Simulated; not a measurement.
# Ag4Sc4O8, PBE: a self-consistent calculation at fixed positions

Program: an electronic-structure code (development build), plane waves with its own PAW datasets. The cell is a slab in vacuum. It was generated, and needn't be a real material.

## Input

Lengths are in Å, energies in eV and positions fractional. Keys for the starting density, mixing and convergence are left out.

```yaml
crystal:
  lattice:
    - [12.372591, 0.0, 0.0]
    - [0.211611, -3.170462, 0.0]
    - [0.0, 0.0, 21.25090659]
  atoms:
    - { symbol: Ag, position: [0.247333, 0.565089, 0.43222021] }
    - { symbol: Ag, position: [0.254117, 0.040626, 0.55932412] }
    - { symbol: Ag, position: [0.753467, 0.040776, 0.47517975] }
    - { symbol: Ag, position: [0.772014, 0.519364, 0.60381848] }
    - { symbol: Sc, position: [0.999294, 0.079103, 0.39420223] }
    - { symbol: Sc, position: [0.008092, 0.52964, 0.52385922] }
    - { symbol: Sc, position: [0.500015, 0.072847, 0.39615879] }
    - { symbol: Sc, position: [0.500344, 0.574, 0.52021342] }
    - { symbol: O, position: [0.081675, 0.583977, 0.43009356] }
    - { symbol: O, position: [0.097182, 0.076824, 0.56370599] }
    - { symbol: O, position: [0.589606, 0.042893, 0.4741756] }
    - { symbol: O, position: [0.579104, 0.543917, 0.60579777] }
    - { symbol: O, position: [0.418445, 0.600753, 0.43827252] }
    - { symbol: O, position: [0.423473, 0.040974, 0.55880127] }
    - { symbol: O, position: [0.914284, 0.094319, 0.47346227] }
    - { symbol: O, position: [0.925332, 0.522499, 0.60037413] }
kpoints:
  mp_grid: { grid: [2, 6, 1], shift: [0.5, 0.5, 0.0] }
magnetization:
  spin_polarized: false
scf:
  occupations: { method: fermi_dirac }
hamiltonian:
  pseudopotentials: { kind: paw }
  xc: pbe
basis:
  ecutwfc: 420
```

## Result

- Free energy: -43447.0089 eV per cell, -2715.4381 eV per atom (its zero depends on the PAW datasets)
- Energy extrapolated to zero smearing: -43446.8322 eV per cell
- Valence electrons: 168
- k-points at the start of the run: 6
- Spin: not polarised

Electrons near each atom are the smooth valence density's integral over a sphere (radii in Å: Ag 1.40, Sc 1.40, O 0.95). The spheres may overlap, only waves up to 11 Å⁻¹ are summed, and the values aren't ionic charges.

| Atom | Electrons |
|---|---|
| Ag 1 | 18.07 |
| Ag 2 | 18.18 |
| Ag 3 | 18.17 |
| Ag 4 | 18.07 |
| Sc 5 | 9.96 |
| Sc 6 | 10.23 |
| Sc 7 | 9.84 |
| Sc 8 | 10.40 |
| O 9 | 5.74 |
| O 10 | 5.67 |
| O 11 | 5.73 |
| O 12 | 5.36 |
| O 13 | 5.73 |
| O 14 | 5.66 |
| O 15 | 5.72 |
| O 16 | 5.60 |

Long-wave Fourier components of the smooth valence density, as the integral over the cell of the density times exp(-iG·r), in electrons:

| h k l | d, Å | Re | Im |
|---|---|---|---|
| 0 0 1 | 21.251 | -150 | 2.54 |
| 1 0 0 | 12.345 | 2.48 | -0.86 |
| 1 0 1 | 10.675 | -13.0 | 3.10 |
| 1 0 -1 | 10.675 | 9.42 | 1.28 |
| 0 0 2 | 10.626 | 103 | -3.77 |
| 1 0 2 | 8.053 | 15.9 | -6.23 |
| 1 0 -2 | 8.053 | -15.8 | -3.07 |
| 0 0 3 | 7.084 | -46.1 | 2.46 |
| 2 0 0 | 6.173 | -7.55 | 3.79 |
| 1 0 3 | 6.144 | -8.61 | 6.60 |
| 1 0 -3 | 6.144 | 12.7 | 2.99 |
| 2 0 1 | 5.928 | 5.07 | -15.2 |
| 2 0 -1 | 5.928 | 10.3 | 8.94 |
| 2 0 2 | 5.337 | -3.22 | 18.5 |

This state isn't known to be the ground state.
